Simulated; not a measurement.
# Cu2F8O4Li2, a composed functional: a self-consistent calculation at fixed positions

Program: an electronic-structure code (development build), plane waves with its own PAW datasets. The cell is a known structure type with other elements put in, then strained and with its atoms displaced. It was generated, and needn't be a real material.

## Input

Lengths are in Å, energies in eV and positions fractional. Keys for the starting density, mixing and convergence are left out.

```yaml
crystal:
  lattice:
    - [4.49876, -0.00202, 0.015975]
    - [-0.00202, 4.469248, 0.034051]
    - [0.03001, 0.063968, 8.597395]
  atoms:
    - { symbol: Cu, position: [0.002233, 0.494248, 0.771331] }
    - { symbol: Cu, position: [0.503439, 0.976262, 0.221572] }
    - { symbol: F, position: [0.229177, 0.277897, 0.251459] }
    - { symbol: F, position: [0.275928, 0.749969, 0.736407] }
    - { symbol: F, position: [0.792893, 0.728186, 0.242476] }
    - { symbol: F, position: [0.739677, 0.227051, 0.752535] }
    - { symbol: F, position: [0.211586, 0.324081, 0.59732] }
    - { symbol: F, position: [0.304725, 0.832378, 0.399352] }
    - { symbol: F, position: [0.81443, 0.687297, 0.581155] }
    - { symbol: F, position: [0.685729, 0.193412, 0.424244] }
    - { symbol: O, position: [0.197611, 0.326031, 0.892851] }
    - { symbol: O, position: [0.303368, 0.7921, 0.11131] }
    - { symbol: O, position: [0.812854, 0.666989, 0.901807] }
    - { symbol: O, position: [0.69085, 0.189428, 0.102299] }
    - { symbol: Li, position: [0.996172, 0.491158, 0.408595] }
    - { symbol: Li, position: [0.516193, 0.977082, 0.577428] }
kpoints:
  mp_grid: { grid: [4, 4, 2], shift: [0.5, 0.5, 0.5] }
magnetization:
  spin_polarized: false
scf:
  occupations: { method: fermi_dirac, width: 0.0548 }
  lower_state_search: "off"
hamiltonian:
  pseudopotentials: { kind: paw }
  xc: { exchange: { slater: 0.18, b88: 0.82 }, correlation: lyp }
basis:
  ecutwfc: 420
```

## Result

- Free energy: -22324.1936 eV per cell, -1395.2621 eV per atom (its zero depends on the PAW datasets)
- Energy extrapolated to zero smearing: -22324.0572 eV per cell
- Valence electrons: 124
- k-points at the start of the run: 16
- Spin: not polarised

Electrons near each atom are the smooth valence density's integral over a sphere (radii in Å: Cu 1.40, F 0.96, O 0.95, Li 1.40). The spheres may overlap, only waves up to 11 Å⁻¹ are summed, and the values aren't ionic charges.

| Atom | Electrons |
|---|---|
| Cu 1 | 22.24 |
| Cu 2 | 21.66 |
| F 3 | 6.59 |
| F 4 | 6.69 |
| F 5 | 6.66 |
| F 6 | 6.68 |
| F 7 | 6.62 |
| F 8 | 6.65 |
| F 9 | 6.64 |
| F 10 | 6.62 |
| O 11 | 5.50 |
| O 12 | 5.50 |
| O 13 | 5.43 |
| O 14 | 5.41 |
| Li 15 | 3.73 |
| Li 16 | 4.09 |

Long-wave Fourier components of the smooth valence density, as its integral over the cell times exp(-iG·r), in electrons:

| h k l | d, Å | Re | Im |
|---|---|---|---|
| 0 0 1 | 8.597 | -4.17 | -0.25 |
| 1 0 0 | 4.499 | 0.55 | -0.32 |
| 0 1 0 | 4.469 | -2.84 | 1.93 |
| 0 0 2 | 4.298 | -36.9 | -2.77 |
| 1 0 1 | 3.998 | 0.26 | 34.1 |
| 0 1 1 | 3.990 | 3.26 | -35.8 |
| 1 0 -1 | 3.974 | 0.08 | -33.1 |
| 0 1 -1 | 3.941 | -4.85 | 36.3 |
| 1 -1 0 | 3.172 | -39.0 | 2.96 |
| 1 1 0 | 3.169 | -37.8 | 0.35 |
| 0 1 2 | 3.122 | 3.97 | -12.3 |
| 1 0 2 | 3.119 | -1.71 | 14.6 |
| 1 0 -2 | 3.097 | -1.62 | -8.18 |
| 0 1 -2 | 3.075 | -1.55 | 8.31 |

This state isn't known to be the ground state.
